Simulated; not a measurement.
# Ca4Au4Pb2, r2SCAN with spin-orbit coupling: a self-consistent calculation at fixed positions

Program: an electronic-structure code (development build), plane waves with its own PAW datasets. The cell is strained, with displaced atoms. It was generated, and needn't be a real material.

## Input

Lengths are in Å, energies in eV and positions fractional. Keys for the starting density, mixing and convergence are left out.

```yaml
crystal:
  lattice:
    - [7.695885, -0.059973, 0.069309]
    - [-0.059973, 7.78349, 0.01494]
    - [0.032985, 0.00711, 3.690106]
  atoms:
    - { symbol: Ca, position: [0.173366, 0.66642, 0.509029] }
    - { symbol: Ca, position: [0.350948, 0.183185, 0.462936] }
    - { symbol: Ca, position: [0.82421, 0.344163, 0.581263] }
    - { symbol: Ca, position: [0.676921, 0.85199, 0.600926] }
    - { symbol: Au, position: [0.641749, 0.105888, 0.996685] }
    - { symbol: Au, position: [0.865831, 0.631761, 0.984297] }
    - { symbol: Au, position: [0.403102, 0.87707, 0.100921] }
    - { symbol: Au, position: [0.124113, 0.393883, 0.929983] }
    - { symbol: Pb, position: [0.02024, 0.038547, 0.913655] }
    - { symbol: Pb, position: [0.508603, 0.50692, 0.000963] }
kpoints:
  mp_grid: { grid: [3, 3, 5], shift: [0.5, 0.0, 0.5] }
magnetization:
  noncollinear: true
  spin_orbit: true
scf:
  occupations: { method: fermi_dirac, width: 0.0889 }
hamiltonian:
  pseudopotentials: { kind: paw_fr }
  xc: r2scan
basis:
  ecutwfc: 500
```

## Result

- Free energy: -83618.7381 eV per cell, -8361.8738 eV per atom (its zero depends on the PAW datasets)
- Energy extrapolated to zero smearing: -83618.6949 eV per cell
- Valence electrons: 144
- k-points at the start of the run: 23
- Spin: spinor wavefunctions, with every site's spin moment under 0.01 μB

Electrons near each atom are the smooth valence density's integral over a sphere (radii in Å: Ca 1.40, Au 1.40, Pb 1.40). The spheres may overlap, only waves up to 11 Å⁻¹ are summed, and the values aren't ionic charges.

| Atom | Electrons |
|---|---|
| Ca 1 | 8.59 |
| Ca 2 | 8.56 |
| Ca 3 | 8.67 |
| Ca 4 | 8.79 |
| Au 5 | 18.15 |
| Au 6 | 18.03 |
| Au 7 | 18.07 |
| Au 8 | 18.06 |
| Pb 9 | 12.15 |
| Pb 10 | 12.17 |

Long-wave Fourier components of the smooth valence density, as its integral over the cell times exp(-iG·r), in electrons:

| h k l | d, Å | Re | Im |
|---|---|---|---|
| 0 1 0 | 7.783 | -0.12 | 0.37 |
| 1 0 0 | 7.694 | -2.46 | 4.34 |
| 1 -1 0 | 5.515 | -18.1 | 7.00 |
| 1 1 0 | 5.430 | -21.4 | -0.37 |
| 0 2 0 | 3.891 | 11.3 | -3.30 |
| 2 0 0 | 3.847 | 4.97 | -3.09 |
| 0 0 1 | 3.690 | 43.8 | 10.0 |
| 1 -2 0 | 3.494 | -17.7 | 6.60 |
| 2 -1 0 | 3.470 | 19.1 | -2.43 |
| 1 2 0 | 3.451 | 15.5 | -4.31 |
| 2 1 0 | 3.428 | -14.2 | -1.04 |
| 1 0 1 | 3.350 | -8.50 | 22.0 |
| 0 1 1 | 3.339 | 5.98 | -5.63 |
| 0 1 -1 | 3.329 | -7.96 | 7.23 |

This state isn't known to be the ground state.
